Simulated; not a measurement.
# SrF6Cr, r2SCAN +U: a self-consistent calculation at fixed positions

Program: an electronic-structure code (development build), plane waves with its own PAW datasets. The cell is a known structure type with other elements put in, then strained and with its atoms displaced. It was generated, and needn't be a real material.

## Input

Lengths are in Å, energies in eV and positions fractional. Keys for the starting density, mixing and convergence are left out.

```yaml
crystal:
  lattice:
    - [3.714033, 2.162875, 2.456689]
    - [-3.631104, 2.164802, 2.327253]
    - [0.043134, -4.188337, 2.26807]
  atoms:
    - { symbol: Sr, position: [0.497893, 0.499981, 0.492696], spin: 0.0 }
    - { symbol: F, position: [0.257029, 0.895282, 0.255337], spin: 0.0 }
    - { symbol: F, position: [0.259564, 0.256194, 0.898634], spin: 0.0 }
    - { symbol: F, position: [0.894677, 0.262712, 0.259095], spin: 0.0 }
    - { symbol: F, position: [0.736287, 0.098879, 0.741283], spin: 0.0 }
    - { symbol: F, position: [0.115585, 0.736258, 0.735538], spin: 0.0 }
    - { symbol: F, position: [0.74224, 0.748239, 0.112679], spin: 0.0 }
    - { symbol: Cr, position: [0.998659, 0.991671, 0.99475], spin: 3.0 }
kpoints:
  mp_grid: { grid: [4, 4, 4], shift: [0.5, 0.5, 0.0] }
magnetization:
  spin_polarized: true
scf:
  occupations: { method: fermi_dirac, width: 0.0193 }
hamiltonian:
  pseudopotentials: { kind: paw }
  xc: r2scan
  hubbard:
    projectors: all-electron-ortho-atomic
    sites: [{ species: Cr, l: d, u_eff: 5.87 }]
basis:
  ecutwfc: 500
```

## Result

- Free energy: -11800.8715 eV per cell, -1475.1089 eV per atom (its zero depends on the PAW datasets)
- Energy extrapolated to zero smearing: -11800.8715 eV per cell
- Valence electrons: 66
- k-points at the start of the run: 32
- Spin: collinear
- Total spin moment of the cell: about 2.0 μB

Electrons near each atom are the smooth valence density's integral over a sphere (radii in Å: Sr 1.40, F 0.96, Cr 1.40). The spheres may overlap, only waves up to 11 Å⁻¹ are summed, and the values aren't ionic charges. The spin moments are the program's own, from other spheres that don't overlap.

| Atom | Electrons | Spin moment, μB |
|---|---|---|
| Sr 1 | 7.85 | 0.00 |
| F 2 | 6.76 | -0.03 |
| F 3 | 6.76 | 0.00 |
| F 4 | 6.75 | -0.03 |
| F 5 | 6.75 | -0.03 |
| F 6 | 6.76 | -0.02 |
| F 7 | 6.77 | 0.00 |
| Cr 8 | 15.10 | 1.70 |

Eigenvalues of the Hubbard occupation matrices (spin up; spin down):

- Cr 8 3d: 0.25 0.32 0.37 0.97 0.97; 0.11 0.11 0.15 0.27 0.28

Long-wave Fourier components of the smooth valence density, as its integral over the cell times exp(-iG·r), in electrons:

| h k l | d, Å | Re | Im |
|---|---|---|---|
| 1 0 0 | 4.840 | 12.8 | -0.33 |
| 0 1 0 | 4.695 | 13.3 | 0.74 |
| 0 0 1 | 4.627 | 13.0 | -0.33 |
| 1 -1 0 | 3.671 | 11.4 | 0.03 |
| 0 1 -1 | 3.669 | 12.3 | -0.47 |
| 1 0 -1 | 3.664 | 11.3 | -0.13 |
| 1 1 0 | 3.133 | 15.3 | 0.89 |
| 1 0 1 | 3.096 | 15.8 | -0.07 |
| 0 1 1 | 3.017 | 15.6 | 0.62 |
| 1 1 -1 | 2.938 | 13.6 | 0.14 |
| 1 -1 1 | 2.910 | 13.4 | -0.86 |
| 1 -1 -1 | 2.842 | 13.9 | 0.12 |
| 2 0 0 | 2.420 | -6.09 | -0.18 |
| 1 1 1 | 2.348 | -19.6 | 0.63 |

This state isn't known to be the ground state.
